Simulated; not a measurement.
# Ho2P2O8, a composed functional: a self-consistent calculation at fixed positions

Program: an electronic-structure code (development build), plane waves with its own PAW datasets. The cell is a known structure type with other elements put in, then strained and with its atoms displaced. It was generated, and needn't be a real material.

## Input

Lengths are in Å, energies in eV and positions fractional. Keys for the starting density, mixing and convergence are left out.

```yaml
crystal:
  lattice:
    - [-3.289764, 3.35014, 2.926076]
    - [3.325296, -3.36914, 2.988506]
    - [3.285159, 3.364534, -2.947827]
  atoms:
    - { symbol: Ho, position: [0.999739, 0.996203, 0.999622] }
    - { symbol: Ho, position: [0.756092, 0.249745, 0.49839] }
    - { symbol: P, position: [0.493598, 0.499205, 0.997076] }
    - { symbol: P, position: [0.248145, 0.745652, 0.494505] }
    - { symbol: O, position: [0.51677, 0.339658, 0.174389] }
    - { symbol: O, position: [0.099322, 0.424596, 0.322508] }
    - { symbol: O, position: [0.161275, 0.341997, 0.818796] }
    - { symbol: O, position: [0.094064, 0.769752, 0.673523] }
    - { symbol: O, position: [0.236724, 0.911336, 0.334564] }
    - { symbol: O, position: [0.659307, 0.488603, 0.832815] }
    - { symbol: O, position: [0.587556, 0.907179, 0.677243] }
    - { symbol: O, position: [0.655708, 0.834578, 0.171564] }
kpoints:
  mp_grid: { grid: [4, 4, 4], shift: [0.5, 0.0, 0.0] }
magnetization:
  spin_polarized: false
scf:
  occupations: { method: fermi_dirac }
  lower_state_search: standard
hamiltonian:
  pseudopotentials: { kind: paw }
  xc: { exchange: r2scan, correlation: pbesol }
basis:
  ecutwfc: 500
```

## Result

- Free energy: -28777.6234 eV per cell, -2398.1353 eV per atom (its zero depends on the PAW datasets)
- Energy extrapolated to zero smearing: -28777.2563 eV per cell
- Valence electrons: 100
- k-points at the start of the run: 32
- Spin: not polarised

Electrons near each atom are the smooth valence density's integral over a sphere (radii in Å: Ho 1.40, P 1.39, O 0.95). The spheres may overlap, only waves up to 11 Å⁻¹ are summed, and the values aren't ionic charges.

| Atom | Electrons |
|---|---|
| Ho 1 | 19.00 |
| Ho 2 | 19.00 |
| P 3 | 10.74 |
| P 4 | 11.10 |
| O 5 | 6.02 |
| O 6 | 6.12 |
| O 7 | 6.06 |
| O 8 | 6.08 |
| O 9 | 6.08 |
| O 10 | 6.10 |
| O 11 | 6.02 |
| O 12 | 6.06 |

Long-wave Fourier components of the smooth valence density, as its integral over the cell times exp(-iG·r), in electrons:

| h k l | d, Å | Re | Im |
|---|---|---|---|
| 1 -1 0 | 4.714 | -0.07 | 0.68 |
| 0 0 1 | 4.707 | -0.03 | 0.01 |
| 0 1 -1 | 4.452 | 10.1 | 10.2 |
| 0 1 0 | 4.434 | 10.2 | -9.44 |
| 1 0 0 | 4.424 | 10.7 | 9.96 |
| 1 0 -1 | 4.381 | 9.34 | -9.79 |
| 1 -1 1 | 3.357 | 40.3 | -0.20 |
| 1 -1 -1 | 3.305 | 40.3 | -1.20 |
| 1 1 -1 | 2.957 | -0.74 | 0.70 |
| 1 -2 1 | 2.684 | 5.49 | 3.79 |
| 0 1 -2 | 2.670 | 5.04 | -3.79 |
| 1 0 1 | 2.669 | 3.81 | -3.46 |
| 1 -2 0 | 2.667 | 4.28 | -5.46 |
| 2 -1 0 | 2.660 | 3.47 | -4.45 |

This state isn't known to be the ground state.
